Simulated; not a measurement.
# Zn12Pr, PBE: a self-consistent calculation at fixed positions

Program: an electronic-structure code (development build), plane waves with its own PAW datasets. The system is an isolated atom, molecule or cluster in a periodic box.

## Input

Lengths are in Å, energies in eV and positions fractional. Keys for the starting density, mixing and convergence are left out.

```yaml
crystal:
  lattice:
    - [11.633522, 0.0, 0.0]
    - [0.0, 11.633522, 0.0]
    - [0.0, 0.0, 11.633522]
  atoms:
    - { symbol: Zn, position: [0.319161708, 0.319161708, 0.5] }
    - { symbol: Zn, position: [0.319161708, 0.5, 0.319161708] }
    - { symbol: Zn, position: [0.319161708, 0.5, 0.680838292] }
    - { symbol: Zn, position: [0.319161708, 0.680838292, 0.5] }
    - { symbol: Zn, position: [0.5, 0.319161708, 0.319161708] }
    - { symbol: Zn, position: [0.5, 0.319161708, 0.680838292] }
    - { symbol: Zn, position: [0.680838292, 0.319161708, 0.5] }
    - { symbol: Zn, position: [0.5, 0.680838292, 0.319161708] }
    - { symbol: Zn, position: [0.680838292, 0.5, 0.319161708] }
    - { symbol: Zn, position: [0.5, 0.680838292, 0.680838292] }
    - { symbol: Zn, position: [0.680838292, 0.5, 0.680838292] }
    - { symbol: Zn, position: [0.680838292, 0.680838292, 0.5] }
    - { symbol: Pr, position: [0.5, 0.5, 0.5] }
kpoints:
  mp_grid: { grid: [1, 1, 1], shift: [0.0, 0.0, 0.0] }
magnetization:
  spin_polarized: false
scf:
  occupations: { method: fermi_dirac, width: 0.0535 }
  lower_state_search: "off"
hamiltonian:
  pseudopotentials: { kind: paw }
  xc: pbe
total_charge: -1
basis:
  ecutwfc: 420
```

## Result

- Free energy: -46753.8773 eV per cell, -3596.4521 eV per atom (its zero depends on the PAW datasets)
- Energy extrapolated to zero smearing: -46753.7710 eV per cell
- Valence electrons: 158
- k-points at the start of the run: 1
- Spin: not polarised

Electrons near each atom are the smooth valence density's integral over a sphere (radii in Å: Zn 1.40, Pr 1.40). The spheres may overlap, only waves up to 11 Å⁻¹ are summed, and the values aren't ionic charges.

| Atom | Electrons |
|---|---|
| Zn 1 | 10.96 |
| Zn 2 | 10.96 |
| Zn 3 | 10.96 |
| Zn 4 | 10.96 |
| Zn 5 | 10.96 |
| Zn 6 | 10.96 |
| Zn 7 | 10.96 |
| Zn 8 | 10.96 |
| Zn 9 | 10.96 |
| Zn 10 | 10.96 |
| Zn 11 | 10.96 |
| Zn 12 | 10.96 |
| Pr 13 | 10.56 |

Long-wave Fourier components of the smooth valence density, as its integral over the cell times exp(-iG·r), in electrons:

| h k l | d, Å | Re | Im |
|---|---|---|---|
| 0 0 1 | 11.633 | -98.2 | 0.00 |
| 0 1 0 | 11.633 | -98.2 | 0.00 |
| 1 0 0 | 11.633 | -98.2 | 0.00 |
| 0 1 1 | 8.226 | 57.6 | 0.00 |
| 0 1 -1 | 8.226 | 57.6 | 0.00 |
| 1 0 1 | 8.226 | 57.6 | 0.00 |
| 1 0 -1 | 8.226 | 57.6 | 0.00 |
| 1 1 0 | 8.226 | 57.6 | 0.00 |
| 1 -1 0 | 8.226 | 57.6 | 0.00 |
| 1 1 1 | 6.717 | -34.1 | 0.00 |
| 1 1 -1 | 6.717 | -34.1 | 0.00 |
| 1 -1 1 | 6.717 | -34.1 | 0.00 |
| 1 -1 -1 | 6.717 | -34.1 | 0.00 |
| 0 0 2 | 5.817 | -2.49 | 0.00 |

This state isn't known to be the ground state.
